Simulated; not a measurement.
# Na2Mn2Cl6, PBEsol: a self-consistent calculation at fixed positions

Program: an electronic-structure code (development build), plane waves with its own PAW datasets. The cell is strained, with displaced atoms. It was generated, and needn't be a real material.

## Input

Lengths are in Å, energies in eV and positions fractional. Keys for the starting density, mixing and convergence are left out.

```yaml
crystal:
  lattice:
    - [6.544036, -0.045451, 0.013709]
    - [-3.31138, 5.578026, -0.279316]
    - [-3.272224, 1.578116, 6.253217]
  atoms:
    - { symbol: Na, position: [0.144614, 0.859138, 0.439741] }
    - { symbol: Na, position: [0.862435, 0.158845, 0.55116] }
    - { symbol: Mn, position: [0.339026, 0.665918, 0.011727] }
    - { symbol: Mn, position: [0.654558, 0.341493, 0.981056] }
    - { symbol: Cl, position: [0.45672, 0.939511, 0.236369] }
    - { symbol: Cl, position: [0.077632, 0.284072, 0.243525] }
    - { symbol: Cl, position: [0.714616, 0.548557, 0.231602] }
    - { symbol: Cl, position: [0.542277, 0.070594, 0.769904] }
    - { symbol: Cl, position: [0.947699, 0.715462, 0.765133] }
    - { symbol: Cl, position: [0.273184, 0.454071, 0.769035] }
kpoints:
  mp_grid: { grid: [4, 4, 3], shift: [0.5, 0.5, 0.0] }
magnetization:
  spin_polarized: false
scf:
  occupations: { method: gaussian, width: 0.0324 }
  lower_state_search: "off"
hamiltonian:
  pseudopotentials: { kind: paw }
  xc: pbesol
basis:
  ecutwfc: 420
```

## Result

- Free energy: -17061.1764 eV per cell, -1706.1176 eV per atom (its zero depends on the PAW datasets)
- Energy extrapolated to zero smearing: -17061.1623 eV per cell
- Valence electrons: 90
- k-points at the start of the run: 24
- Spin: not polarised

Electrons near each atom are the smooth valence density's integral over a sphere (radii in Å: Na 1.40, Mn 1.40, Cl 1.28). The spheres may overlap, only waves up to 11 Å⁻¹ are summed, and the values aren't ionic charges.

| Atom | Electrons |
|---|---|
| Na 1 | 8.29 |
| Na 2 | 8.29 |
| Mn 3 | 14.12 |
| Mn 4 | 14.06 |
| Cl 5 | 6.19 |
| Cl 6 | 6.16 |
| Cl 7 | 6.20 |
| Cl 8 | 6.20 |
| Cl 9 | 6.17 |
| Cl 10 | 6.21 |

Long-wave Fourier components of the smooth valence density, as its integral over the cell times exp(-iG·r), in electrons:

| h k l | d, Å | Re | Im |
|---|---|---|---|
| 0 0 1 | 6.329 | 15.2 | 0.09 |
| 0 1 0 | 5.457 | -7.35 | -0.46 |
| 1 -1 -1 | 5.356 | -7.50 | 0.74 |
| 1 0 0 | 5.306 | -6.89 | -1.46 |
| 1 -1 0 | 4.981 | -18.4 | -0.92 |
| 1 0 -1 | 4.922 | -20.9 | -0.36 |
| 0 1 1 | 4.595 | -18.4 | 0.10 |
| 0 1 -1 | 3.787 | -23.5 | 1.99 |
| 1 -1 -2 | 3.550 | -21.6 | 0.87 |
| 1 0 1 | 3.542 | -23.9 | -0.04 |
| 2 -1 -1 | 3.272 | 25.1 | 1.15 |
| 1 -2 -1 | 3.234 | 24.0 | 1.05 |
| 1 -1 1 | 3.233 | -6.96 | -1.68 |
| 1 0 -2 | 3.212 | -7.65 | 0.70 |

This state isn't known to be the ground state.
